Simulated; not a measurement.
# Mg2Tm3Ga3, r2SCAN: a self-consistent calculation at fixed positions

Program: an electronic-structure code (development build), plane waves with its own PAW datasets. The cell is a crystal's, with a point defect. It was generated, and needn't be a real material.

## Input

Lengths are in Å, energies in eV and positions fractional. Keys for the starting density, mixing and convergence are left out.

```yaml
crystal:
  lattice:
    - [3.562703, 6.121937, -0.018553]
    - [-3.709312, 6.206582, -0.12379]
    - [0.064139, -0.050087, 4.448976]
  atoms:
    - { symbol: Mg, position: [0.23077, 0.795488, 0.464256] }
    - { symbol: Mg, position: [0.974562, 0.281769, 0.438652] }
    - { symbol: Tm, position: [0.609679, 0.430438, 0.975765] }
    - { symbol: Tm, position: [0.406109, 0.998771, 0.954115] }
    - { symbol: Tm, position: [0.991009, 0.583764, 0.031755] }
    - { symbol: Ga, position: [0.642756, 0.680197, 0.521363] }
    - { symbol: Ga, position: [0.3744, 0.327721, 0.502815] }
    - { symbol: Ga, position: [0.975758, 0.028593, 0.935137] }
kpoints:
  mp_grid: { grid: [3, 3, 4], shift: [0.5, 0.0, 0.0] }
magnetization:
  spin_polarized: false
scf:
  occupations: { method: fermi_dirac }
  lower_state_search: standard
hamiltonian:
  pseudopotentials: { kind: paw }
  xc: r2scan
basis:
  ecutwfc: 500
```

## Result

- Free energy: -53991.3494 eV per cell, -6748.9187 eV per atom (its zero depends on the PAW datasets)
- Energy extrapolated to zero smearing: -53990.8624 eV per cell
- Valence electrons: 128
- k-points at the start of the run: 19
- Spin: not polarised

Electrons near each atom are the smooth valence density's integral over a sphere (radii in Å: Mg 1.40, Tm 1.40, Ga 1.40). The spheres may overlap, only waves up to 11 Å⁻¹ are summed, and the values aren't ionic charges.

| Atom | Electrons |
|---|---|
| Mg 1 | 8.98 |
| Mg 2 | 9.00 |
| Tm 3 | 20.89 |
| Tm 4 | 20.82 |
| Tm 5 | 20.81 |
| Ga 6 | 12.18 |
| Ga 7 | 11.91 |
| Ga 8 | 12.02 |

Long-wave Fourier components of the smooth valence density, as its integral over the cell times exp(-iG·r), in electrons:

| h k l | d, Å | Re | Im |
|---|---|---|---|
| 0 1 0 | 6.325 | -14.1 | -0.27 |
| 1 0 0 | 6.198 | -6.57 | -1.98 |
| 1 1 0 | 6.162 | -3.83 | -17.5 |
| 0 0 1 | 4.447 | 27.7 | 5.52 |
| 0 1 -1 | 3.701 | 2.43 | -9.63 |
| 1 1 -1 | 3.645 | -5.78 | -1.85 |
| 1 0 1 | 3.636 | 2.92 | -0.11 |
| 1 -1 0 | 3.634 | -2.37 | -27.8 |
| 1 2 0 | 3.612 | 3.89 | -22.9 |
| 1 0 -1 | 3.591 | 5.86 | 19.2 |
| 0 1 1 | 3.577 | 4.78 | 8.22 |
| 1 1 1 | 3.568 | 0.15 | 4.74 |
| 2 1 0 | 3.542 | 9.52 | 20.3 |
| 0 2 0 | 3.162 | 19.5 | 2.58 |

This state isn't known to be the ground state.
